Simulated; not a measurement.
# Ni2C2O6, r2SCAN: a self-consistent calculation at fixed positions

Program: an electronic-structure code (development build), plane waves with its own PAW datasets. The cell matches entry 1548823 of the Crystallography Open Database, at 1.031 times its volume per atom.

## Input

Lengths are in Å, energies in eV and positions fractional. Keys for the starting density, mixing and convergence are left out.

```yaml
crystal:
  lattice:
    - [2.32952084, 1.34494633, 4.96209103]
    - [-2.32952084, 1.34494633, 4.96209103]
    - [0.0, -2.68990277, 4.96209103]
  atoms:
    - { symbol: Ni, position: [0.0, 0.0, 0.0] }
    - { symbol: Ni, position: [0.5, 0.5, 0.5] }
    - { symbol: C, position: [0.25, 0.25, 0.25] }
    - { symbol: C, position: [0.75, 0.75, 0.75] }
    - { symbol: O, position: [0.9701, 0.25, 0.5299] }
    - { symbol: O, position: [0.5299, 0.9701, 0.25] }
    - { symbol: O, position: [0.25, 0.5299, 0.9701] }
    - { symbol: O, position: [0.0299, 0.75, 0.4701] }
    - { symbol: O, position: [0.4701, 0.0299, 0.75] }
    - { symbol: O, position: [0.75, 0.4701, 0.0299] }
kpoints:
  mp_grid: { grid: [5, 5, 5], shift: [0.0, 0.0, 0.0] }
magnetization:
  spin_polarized: false
scf:
  occupations: { method: fermi_dirac }
  lower_state_search: "off"
hamiltonian:
  pseudopotentials: { kind: paw }
  xc: r2scan
basis:
  ecutwfc: 500
```

## Result

- Free energy: -15600.6649 eV per cell, -1560.0665 eV per atom (its zero depends on the PAW datasets)
- Energy extrapolated to zero smearing: -15600.5202 eV per cell
- Valence electrons: 80
- k-points at the start of the run: 19
- Spin: not polarised

Electrons near each atom are the smooth valence density's integral over a sphere (radii in Å: Ni 1.38, C 1.06, O 0.95). The spheres may overlap, only waves up to 11 Å⁻¹ are summed, and the values aren't ionic charges.

| Atom | Electrons |
|---|---|
| Ni 1 | 17.46 |
| Ni 2 | 17.46 |
| C 3 | 5.70 |
| C 4 | 5.70 |
| O 5 | 5.95 |
| O 6 | 5.95 |
| O 7 | 5.95 |
| O 8 | 5.95 |
| O 9 | 5.95 |
| O 10 | 5.95 |

Long-wave Fourier components of the smooth valence density, as its integral over the cell times exp(-iG·r), in electrons:

| h k l | d, Å | Re | Im |
|---|---|---|---|
| 1 0 1 | 3.547 | 18.1 | 0.00 |
| 0 1 1 | 3.547 | 18.1 | 0.00 |
| 1 1 0 | 3.547 | 18.1 | 0.00 |
| 1 1 2 | 2.736 | 34.5 | 0.00 |
| 2 1 1 | 2.736 | 34.5 | 0.00 |
| 1 2 1 | 2.736 | 34.5 | 0.00 |
| 2 2 2 | 2.481 | -1.78 | 0.00 |
| 1 0 -1 | 2.329 | 16.8 | 0.00 |
| 1 -1 0 | 2.329 | 16.8 | 0.00 |
| 0 1 -1 | 2.329 | 16.8 | 0.00 |
| 1 0 2 | 2.109 | 15.1 | 0.00 |
| 2 0 1 | 2.109 | -15.1 | 0.00 |
| 0 1 2 | 2.109 | -15.1 | 0.00 |
| 2 1 0 | 2.109 | 15.1 | 0.00 |

This state isn't known to be the ground state.
